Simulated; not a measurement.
# S8Mg2Sc4, a composed functional: a self-consistent calculation at fixed positions

Program: an electronic-structure code (development build), plane waves with its own PAW datasets. The cell is disordered. It was generated, and needn't be a real material.

## Input

Lengths are in Å, energies in eV and positions fractional. Keys for the starting density, mixing and convergence are left out.

```yaml
crystal:
  lattice:
    - [6.954542, -0.335135, 0.256664]
    - [0.771937, 8.173922, -1.242794]
    - [0.489751, 1.167369, 5.76603]
  atoms:
    - { symbol: S, position: [0.182166, 0.933377, 0.952253] }
    - { symbol: S, position: [0.790342, 0.092311, 0.037618] }
    - { symbol: S, position: [0.288338, 0.287791, 0.586297] }
    - { symbol: S, position: [0.672102, 0.336827, 0.802413] }
    - { symbol: S, position: [0.07518, 0.499873, 0.818256] }
    - { symbol: S, position: [0.932922, 0.259266, 0.468834] }
    - { symbol: S, position: [0.580337, 0.103617, 0.422596] }
    - { symbol: S, position: [0.325471, 0.900456, 0.534149] }
    - { symbol: Mg, position: [0.223147, 0.607516, 0.381421] }
    - { symbol: Mg, position: [0.608588, 0.429892, 0.336577] }
    - { symbol: Sc, position: [0.451882, 0.648964, 0.873469] }
    - { symbol: Sc, position: [0.897521, 0.912673, 0.612984] }
    - { symbol: Sc, position: [0.852402, 0.726573, 0.131964] }
    - { symbol: Sc, position: [0.290838, 0.253159, 0.088972] }
kpoints:
  mp_grid: { grid: [3, 2, 3], shift: [0.0, 0.5, 0.0] }
magnetization:
  spin_polarized: false
scf:
  occupations: { method: fermi_dirac, width: 0.0713 }
  lower_state_search: "off"
hamiltonian:
  pseudopotentials: { kind: paw }
  xc:
    exchange: { pbe: { weight: 1.0, kappa: 0.847, mu: 0.1064 } }
    correlation: pbe
total_charge: 1
basis:
  ecutwfc: 420
```

## Result

- Free energy: -19262.2147 eV per cell, -1375.8725 eV per atom (its zero depends on the PAW datasets)
- Energy extrapolated to zero smearing: -19262.1134 eV per cell
- Valence electrons: 111
- k-points at the start of the run: 9
- Spin: not polarised

Electrons near each atom are the smooth valence density's integral over a sphere (radii in Å: S 1.32, Mg 1.40, Sc 1.40). The spheres may overlap, only waves up to 11 Å⁻¹ are summed, and the values aren't ionic charges.

| Atom | Electrons |
|---|---|
| S 1 | 5.04 |
| S 2 | 4.97 |
| S 3 | 5.07 |
| S 4 | 5.01 |
| S 5 | 5.06 |
| S 6 | 5.01 |
| S 7 | 5.04 |
| S 8 | 5.05 |
| Mg 9 | 8.76 |
| Mg 10 | 8.80 |
| Sc 11 | 9.16 |
| Sc 12 | 9.15 |
| Sc 13 | 9.22 |
| Sc 14 | 9.11 |

Long-wave Fourier components of the smooth valence density, as its integral over the cell times exp(-iG·r), in electrons:

| h k l | d, Å | Re | Im |
|---|---|---|---|
| 0 1 0 | 8.286 | -6.53 | -1.16 |
| 1 0 0 | 6.922 | -1.42 | -4.42 |
| 0 0 1 | 5.860 | -2.57 | -2.93 |
| 1 1 0 | 5.403 | 10.6 | 14.3 |
| 1 -1 0 | 5.225 | 9.38 | -1.98 |
| 0 1 1 | 4.907 | -5.26 | 9.71 |
| 1 0 1 | 4.730 | 1.87 | 2.57 |
| 0 1 -1 | 4.671 | 1.69 | -2.15 |
| 1 0 -1 | 4.253 | -3.19 | -2.57 |
| 1 1 1 | 4.228 | -1.48 | 0.48 |
| 0 2 0 | 4.143 | -5.77 | 0.88 |
| 1 -1 1 | 3.997 | 1.55 | -3.80 |
| 1 -1 -1 | 3.810 | 18.6 | -0.89 |
| 1 1 -1 | 3.758 | -13.7 | -9.83 |

This state isn't known to be the ground state.
